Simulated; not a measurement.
# Rb2B2H8, r2SCAN: a self-consistent calculation at fixed positions

Program: an electronic-structure code (development build), plane waves with its own PAW datasets. The cell is strained, with displaced atoms. It was generated, and needn't be a real material.

## Input

Lengths are in Å, energies in eV and positions fractional. Keys for the starting density, mixing and convergence are left out.

```yaml
crystal:
  lattice:
    - [5.586182, 0.015947, -0.028028]
    - [0.015947, 5.560549, 0.005933]
    - [-0.02042, 0.004323, 4.010114]
  atoms:
    - { symbol: Rb, position: [0.254424, 0.247299, 0.360654] }
    - { symbol: Rb, position: [0.749383, 0.75577, 0.64098] }
    - { symbol: B, position: [0.239786, 0.747966, 0.005756] }
    - { symbol: B, position: [0.744169, 0.255043, 0.994114] }
    - { symbol: H, position: [0.421129, 0.750984, 0.170021] }
    - { symbol: H, position: [0.747097, 0.428163, 0.167924] }
    - { symbol: H, position: [0.07301, 0.739536, 0.172701] }
    - { symbol: H, position: [0.743641, 0.067182, 0.179275] }
    - { symbol: H, position: [0.9296, 0.259084, 0.828069] }
    - { symbol: H, position: [0.256966, 0.575778, 0.826115] }
    - { symbol: H, position: [0.584485, 0.256108, 0.83172] }
    - { symbol: H, position: [0.251864, 0.923595, 0.832335] }
kpoints:
  mp_grid: { grid: [3, 3, 5], shift: [0.0, 0.5, 0.0] }
magnetization:
  spin_polarized: false
scf:
  occupations: { method: fermi_dirac, width: 0.0191 }
  lower_state_search: "off"
hamiltonian:
  pseudopotentials: { kind: paw }
  xc: r2scan
basis:
  ecutwfc: 500
```

## Result

- Free energy: -7001.2787 eV per cell, -583.4399 eV per atom (its zero depends on the PAW datasets)
- Energy extrapolated to zero smearing: -7001.2787 eV per cell
- Valence electrons: 32
- k-points at the start of the run: 23
- Spin: not polarised

Electrons near each atom are the smooth valence density's integral over a sphere (radii in Å: Rb 1.40, B 1.15, H 0.66). The spheres may overlap, only waves up to 11 Å⁻¹ are summed, and the values aren't ionic charges.

| Atom | Electrons |
|---|---|
| Rb 1 | 7.49 |
| Rb 2 | 7.49 |
| B 3 | 3.73 |
| B 4 | 3.69 |
| H 5 | 0.81 |
| H 6 | 0.82 |
| H 7 | 0.84 |
| H 8 | 0.76 |
| H 9 | 0.78 |
| H 10 | 0.81 |
| H 11 | 0.89 |
| H 12 | 0.81 |

Long-wave Fourier components of the smooth valence density, as its integral over the cell times exp(-iG·r), in electrons:

| h k l | d, Å | Re | Im |
|---|---|---|---|
| 1 0 0 | 5.586 | -0.20 | 0.02 |
| 0 1 0 | 5.561 | 0.12 | 0.07 |
| 0 0 1 | 4.010 | 0.21 | 0.02 |
| 1 1 0 | 3.952 | -4.01 | 0.37 |
| 1 -1 0 | 3.929 | 3.87 | -0.23 |
| 1 0 -1 | 3.273 | 5.92 | -0.10 |
| 0 1 1 | 3.256 | -5.80 | 0.07 |
| 0 1 -1 | 3.249 | 5.19 | 0.07 |
| 1 0 1 | 3.242 | -5.66 | 0.13 |
| 1 1 -1 | 2.823 | 8.60 | -0.15 |
| 1 -1 -1 | 2.819 | -8.41 | -0.24 |
| 1 1 1 | 2.807 | 8.64 | 0.02 |
| 1 -1 1 | 2.795 | -8.82 | -0.18 |
| 2 0 0 | 2.793 | -11.3 | -0.13 |

This state isn't known to be the ground state.
